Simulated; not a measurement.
# Ge4Ca2Be4, a composed functional: a self-consistent calculation at fixed positions

Program: an electronic-structure code (development build), plane waves with its own PAW datasets. The cell is strained, with displaced atoms. It was generated, and needn't be a real material.

## Input

Lengths are in Å, energies in eV and positions fractional. Keys for the starting density, mixing and convergence are left out.

```yaml
crystal:
  lattice:
    - [4.115043, 0.035337, 0.052663]
    - [0.035337, 4.11881, 0.04414]
    - [0.129956, 0.108922, 9.695612]
  atoms:
    - { symbol: Ge, position: [0.254307, 0.251522, 0.367024] }
    - { symbol: Ge, position: [0.763079, 0.76942, 0.634489] }
    - { symbol: Ca, position: [0.259646, 0.237459, 0.744463] }
    - { symbol: Ca, position: [0.751904, 0.764604, 0.254723] }
    - { symbol: Be, position: [0.241422, 0.247354, 0.110038] }
    - { symbol: Be, position: [0.754018, 0.767508, 0.892375] }
    - { symbol: Ge, position: [0.754702, 0.241608, 0.993833] }
    - { symbol: Ge, position: [0.260782, 0.737717, 0.995775] }
    - { symbol: Be, position: [0.752162, 0.245571, 0.505639] }
    - { symbol: Be, position: [0.245096, 0.748036, 0.500269] }
kpoints:
  mp_grid: { grid: [5, 5, 2], shift: [0.0, 0.0, 0.0] }
magnetization:
  spin_polarized: false
scf:
  occupations: { method: fermi_dirac }
  lower_state_search: "off"
hamiltonian:
  pseudopotentials: { kind: paw }
  xc: { exchange: { slater: 0.89, b88: 0.11 }, correlation: lda }
basis:
  ecutwfc: 420
```

## Result

- Free energy: -20837.4282 eV per cell, -2083.7428 eV per atom (its zero depends on the PAW datasets)
- Energy extrapolated to zero smearing: -20837.3936 eV per cell
- Valence electrons: 84
- k-points at the start of the run: 26
- Spin: not polarised

Electrons near each atom are the smooth valence density's integral over a sphere (radii in Å: Ge 1.40, Ca 1.40, Be 1.31). The spheres may overlap, only waves up to 11 Å⁻¹ are summed, and the values aren't ionic charges.

| Atom | Electrons |
|---|---|
| Ge 1 | 13.09 |
| Ge 2 | 13.10 |
| Ca 3 | 8.56 |
| Ca 4 | 8.52 |
| Be 5 | 2.02 |
| Be 6 | 2.14 |
| Ge 7 | 13.17 |
| Ge 8 | 13.16 |
| Be 9 | 1.79 |
| Be 10 | 1.78 |

Long-wave Fourier components of the smooth valence density, as its integral over the cell times exp(-iG·r), in electrons:

| h k l | d, Å | Re | Im |
|---|---|---|---|
| 0 0 1 | 9.691 | 7.50 | 1.01 |
| 0 0 2 | 4.846 | 8.84 | 1.40 |
| 0 1 0 | 4.118 | 2.38 | -0.11 |
| 1 0 1 | 3.822 | -5.17 | 0.55 |
| 0 1 1 | 3.820 | -5.09 | 1.22 |
| 0 1 -1 | 3.761 | 3.02 | -0.89 |
| 1 0 -1 | 3.752 | 3.60 | -0.21 |
| 0 0 3 | 3.231 | 35.8 | 1.84 |
| 1 0 2 | 3.177 | 17.5 | -1.27 |
| 0 1 2 | 3.172 | 16.6 | -1.39 |
| 0 1 -2 | 3.105 | -19.2 | 1.08 |
| 1 0 -2 | 3.097 | -17.6 | 0.92 |
| 1 1 0 | 2.935 | -10.7 | 3.18 |
| 1 -1 0 | 2.886 | 10.8 | 2.17 |

This state isn't known to be the ground state.
